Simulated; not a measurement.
# Mg2Mo2N3, PBE: a self-consistent calculation at fixed positions

Program: an electronic-structure code (development build), plane waves with its own PAW datasets. The cell is a crystal's, with a point defect. It was generated, and needn't be a real material.

## Input

Lengths are in Å, energies in eV and positions fractional. Keys for the starting density, mixing and convergence are left out.

```yaml
crystal:
  lattice:
    - [2.87586, -0.021017, -0.025759]
    - [-1.456126, 2.531797, -0.002089]
    - [-0.093363, -0.062646, 10.379462]
  atoms:
    - { symbol: Mg, position: [0.997665, 0.989754, 0.002312] }
    - { symbol: Mg, position: [0.007472, 0.969409, 0.503329] }
    - { symbol: Mo, position: [0.376217, 0.671224, 0.744869] }
    - { symbol: Mo, position: [0.655867, 0.325333, 0.245525] }
    - { symbol: "N", position: [0.315109, 0.647934, 0.13747] }
    - { symbol: "N", position: [0.633545, 0.315916, 0.637948] }
    - { symbol: "N", position: [0.345965, 0.665576, 0.359034] }
kpoints:
  mp_grid: { grid: [7, 7, 2], shift: [0.0, 0.5, 0.0] }
magnetization:
  spin_polarized: false
scf:
  occupations: { method: fermi_dirac }
  lower_state_search: "off"
hamiltonian:
  pseudopotentials: { kind: paw }
  xc: pbe
total_charge: 1
basis:
  ecutwfc: 420
```

## Result

- Free energy: -14930.2796 eV per cell, -2132.8971 eV per atom (its zero depends on the PAW datasets)
- Energy extrapolated to zero smearing: -14930.2398 eV per cell
- Valence electrons: 62
- k-points at the start of the run: 50
- Spin: not polarised

Electrons near each atom are the smooth valence density's integral over a sphere (radii in Å: Mg 1.40, Mo 1.40, N 1.02). The spheres may overlap, only waves up to 11 Å⁻¹ are summed, and the values aren't ionic charges.

| Atom | Electrons |
|---|---|
| Mg 1 | 9.25 |
| Mg 2 | 9.49 |
| Mo 3 | 13.02 |
| Mo 4 | 13.55 |
| N 5 | 5.14 |
| N 6 | 5.13 |
| N 7 | 5.06 |

Long-wave Fourier components of the smooth valence density, as its integral over the cell times exp(-iG·r), in electrons:

| h k l | d, Å | Re | Im |
|---|---|---|---|
| 0 0 1 | 10.378 | -3.11 | -3.68 |
| 0 0 2 | 5.189 | -7.37 | -6.30 |
| 0 0 3 | 3.459 | 3.39 | -1.72 |
| 0 0 4 | 2.594 | 17.6 | 1.28 |
| 0 1 0 | 2.521 | 2.83 | 3.80 |
| 1 -1 0 | 2.514 | 4.35 | 1.15 |
| 1 0 0 | 2.482 | 0.65 | -2.29 |
| 0 1 -1 | 2.457 | 5.74 | -1.06 |
| 1 -1 -1 | 2.448 | 5.91 | 0.09 |
| 0 1 1 | 2.443 | -4.36 | 1.90 |
| 1 -1 1 | 2.438 | -4.38 | 4.90 |
| 1 0 -1 | 2.426 | -2.16 | -0.67 |
| 1 0 1 | 2.402 | 5.27 | -1.01 |
| 0 1 -2 | 2.278 | 20.2 | 0.15 |

This state isn't known to be the ground state.
